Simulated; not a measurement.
# Ni2F4, PBE +U: a self-consistent calculation at fixed positions

Program: an electronic-structure code (development build), plane waves with its own PAW datasets. The cell is a known structure type with other elements put in, at an estimated volume. It was generated, and needn't be a real material.

## Input

Lengths are in Å, energies in eV and positions fractional. Keys for the starting density, mixing and convergence are left out.

```yaml
crystal:
  lattice:
    - [4.66831038, 0.0, 0.0]
    - [0.0, 4.66831038, 0.0]
    - [0.0, 0.0, 3.06872165]
  atoms:
    - { symbol: Ni, position: [0.0, 0.0, 0.0], spin: -0.08 }
    - { symbol: Ni, position: [0.5, 0.5, 0.5], spin: 0.08 }
    - { symbol: F, position: [0.304, 0.304, 0.0] }
    - { symbol: F, position: [0.696, 0.696, 0.0] }
    - { symbol: F, position: [0.804, 0.196, 0.5] }
    - { symbol: F, position: [0.196, 0.804, 0.5] }
kpoints:
  mp_grid: { grid: [4, 4, 6], shift: [0.5, 0.5, 0.5] }
magnetization:
  spin_polarized: true
scf:
  occupations: { method: gaussian, width: 0.0344 }
hamiltonian:
  pseudopotentials: { kind: paw }
  xc: pbe
  hubbard:
    projectors: all-electron-ortho-atomic
    sites: [{ species: Ni, l: d, u_eff: 4.32 }]
basis:
  ecutwfc: 420
```

## Result

- Free energy: -14910.9023 eV per cell, -2485.1504 eV per atom (its zero depends on the PAW datasets)
- Valence electrons: 64
- Spin: collinear
- Total spin moment of the cell: about 0.0 μB

Electrons near each atom are the smooth valence density's integral over a sphere (radii in Å: Ni 1.38, F 0.96). The spheres may overlap, only waves up to 11 Å⁻¹ are summed, and the values aren't ionic charges. The spin moments are the program's own, from other spheres that don't overlap.

| Atom | Electrons | Spin moment, μB |
|---|---|---|
| Ni 1 | 17.56 | -1.72 |
| Ni 2 | 17.56 | 1.72 |
| F 3 | 6.74 | 0.03 |
| F 4 | 6.74 | 0.03 |
| F 5 | 6.74 | -0.03 |
| F 6 | 6.74 | -0.03 |

Long-wave Fourier components of the smooth valence density, as its integral over the cell times exp(-iG·r), in electrons:

| h k l | d, Å | Re | Im |
|---|---|---|---|
| 1 1 0 | 3.301 | 30.3 | 0.00 |
| 1 -1 0 | 3.301 | 30.3 | 0.00 |
| 0 1 1 | 2.564 | 18.2 | 0.00 |
| 0 1 -1 | 2.564 | 18.2 | 0.00 |
| 1 0 1 | 2.564 | 18.2 | 0.00 |
| 1 0 -1 | 2.564 | 18.2 | 0.00 |
| 0 2 0 | 2.334 | 9.10 | 0.00 |
| 2 0 0 | 2.334 | 9.10 | 0.00 |
| 1 1 1 | 2.248 | -15.9 | 0.00 |
| 1 1 -1 | 2.248 | -15.9 | 0.00 |
| 1 -1 1 | 2.248 | 15.9 | 0.00 |
| 1 -1 -1 | 2.248 | 15.9 | 0.00 |
| 1 2 0 | 2.088 | 9.89 | 0.00 |
| 1 -2 0 | 2.088 | -9.89 | 0.00 |

This state isn't known to be the ground state.
